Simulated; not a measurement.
# Nb2, PBE: a self-consistent calculation at fixed positions

Program: an electronic-structure code (development build), plane waves with its own PAW datasets. The system is an isolated atom, molecule or cluster in a periodic box.

## Input

Lengths are in Å, energies in eV and positions fractional. Keys for the starting density, mixing and convergence are left out.

```yaml
crystal:
  lattice:
    - [6.601559, 0.0, 0.0]
    - [0.0, 7.654344, 0.0]
    - [0.0, 0.0, 11.027979]
  atoms:
    - { symbol: Nb, position: [0.047159, 0.91415, 0.298951] }
    - { symbol: Nb, position: [0.997275, 0.900908, 0.900648] }
kpoints:
  mp_grid: { grid: [1, 1, 1], shift: [0.0, 0.0, 0.0] }
magnetization:
  spin_polarized: false
scf:
  occupations: { method: fermi_dirac }
  lower_state_search: "off"
hamiltonian:
  pseudopotentials: { kind: paw }
  xc: pbe
basis:
  ecutwfc: 420
```

## Result

- Free energy: -9087.7712 eV per cell, -4543.8856 eV per atom (its zero depends on the PAW datasets)
- Energy extrapolated to zero smearing: -9087.1902 eV per cell
- Valence electrons: 26
- k-points at the start of the run: 1
- Spin: not polarised

Electrons near each atom are the smooth valence density's integral over a sphere (radii in Å: Nb 1.40). The spheres may overlap, only waves up to 11 Å⁻¹ are summed, and the values aren't ionic charges.

| Atom | Electrons |
|---|---|
| Nb 1 | 10.84 |
| Nb 2 | 10.84 |

Long-wave Fourier components of the smooth valence density, as its integral over the cell times exp(-iG·r), in electrons:

| h k l | d, Å | Re | Im |
|---|---|---|---|
| 0 0 1 | 11.028 | 6.31 | -4.57 |
| 0 1 0 | 7.654 | 19.0 | 12.5 |
| 1 0 0 | 6.602 | 21.3 | -2.99 |
| 0 1 1 | 6.288 | 6.03 | -0.28 |
| 0 1 -1 | 6.288 | 2.74 | 7.22 |
| 1 0 1 | 5.664 | 2.51 | -2.42 |
| 1 0 -1 | 5.664 | 8.43 | 4.47 |
| 0 0 2 | 5.514 | -5.13 | 15.6 |
| 1 1 0 | 4.999 | 17.3 | 8.16 |
| 1 -1 0 | 4.999 | 14.5 | -12.8 |
| 1 1 1 | 4.553 | 2.33 | -0.44 |
| 1 1 -1 | 4.553 | 4.47 | 8.12 |
| 1 -1 1 | 4.553 | 0.86 | -3.79 |
| 1 -1 -1 | 4.553 | 7.87 | -0.74 |

This state isn't known to be the ground state.
